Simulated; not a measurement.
# SmIn3, a composed functional: a self-consistent calculation at fixed positions

Program: an electronic-structure code (development build), plane waves with its own PAW datasets. The system is an isolated atom, molecule or cluster in a periodic box.

## Input

Lengths are in Å, energies in eV and positions fractional. Keys for the starting density, mixing and convergence are left out.

```yaml
crystal:
  lattice:
    - [13.330146, 0.0, 0.0]
    - [0.0, 15.593285, 0.0]
    - [0.0, 0.0, 16.663641]
  atoms:
    - { symbol: Sm, position: [0.508424963, 0.456919974, 0.509233712], spin: 5 }
    - { symbol: In, position: [0.585086772, 0.354694596, 0.668088524] }
    - { symbol: In, position: [0.414913228, 0.645305404, 0.524920589] }
    - { symbol: In, position: [0.521263233, 0.366681413, 0.331911476] }
kpoints:
  mp_grid: { grid: [1, 1, 1], shift: [0.0, 0.0, 0.0] }
magnetization:
  spin_polarized: true
scf:
  occupations: { method: fermi_dirac, width: 0.0169 }
hamiltonian:
  pseudopotentials: { kind: paw }
  xc:
    exchange: { pbe: { weight: 1.0, kappa: 0.887, mu: 0.1663 } }
    correlation: pbesol
total_charge: -1
basis:
  ecutwfc: 420
```

## Result

- Free energy: -24882.7319 eV per cell, -6220.6830 eV per atom (its zero depends on the PAW datasets)
- Energy extrapolated to zero smearing: -24882.7173 eV per cell
- Valence electrons: 56
- k-points at the start of the run: 1
- Spin: collinear
- Total spin moment of the cell: about 10.0 μB

Electrons near each atom are the smooth valence density's integral over a sphere (radii in Å: Sm 1.40, In 1.40). The spheres may overlap, only waves up to 11 Å⁻¹ are summed, and the values aren't ionic charges. The spin moments are the program's own, from other spheres that don't overlap.

| Atom | Electrons | Spin moment, μB |
|---|---|---|
| Sm 1 | 13.76 | 6.10 |
| In 2 | 11.30 | 0.29 |
| In 3 | 11.31 | 0.29 |
| In 4 | 11.30 | 0.27 |

Long-wave Fourier components of the smooth valence density, as its integral over the cell times exp(-iG·r), in electrons:

| h k l | d, Å | Re | Im |
|---|---|---|---|
| 0 0 1 | 16.664 | -41.1 | 2.92 |
| 0 1 0 | 15.593 | -39.4 | -13.7 |
| 1 0 0 | 13.330 | -50.0 | 2.51 |
| 0 1 1 | 11.386 | 29.2 | 2.28 |
| 0 1 -1 | 11.386 | 30.8 | 5.10 |
| 1 0 1 | 10.409 | 33.7 | 0.43 |
| 1 0 -1 | 10.409 | 40.0 | 2.66 |
| 1 1 0 | 10.132 | 47.1 | 11.3 |
| 1 -1 0 | 10.132 | 24.1 | -15.0 |
| 1 1 1 | 8.658 | -31.9 | -0.45 |
| 1 1 -1 | 8.658 | -38.8 | -9.13 |
| 1 -1 1 | 8.658 | -19.1 | -0.09 |
| 1 -1 -1 | 8.658 | -19.4 | 7.18 |
| 0 0 2 | 8.332 | 13.2 | -5.36 |

This state isn't known to be the ground state.
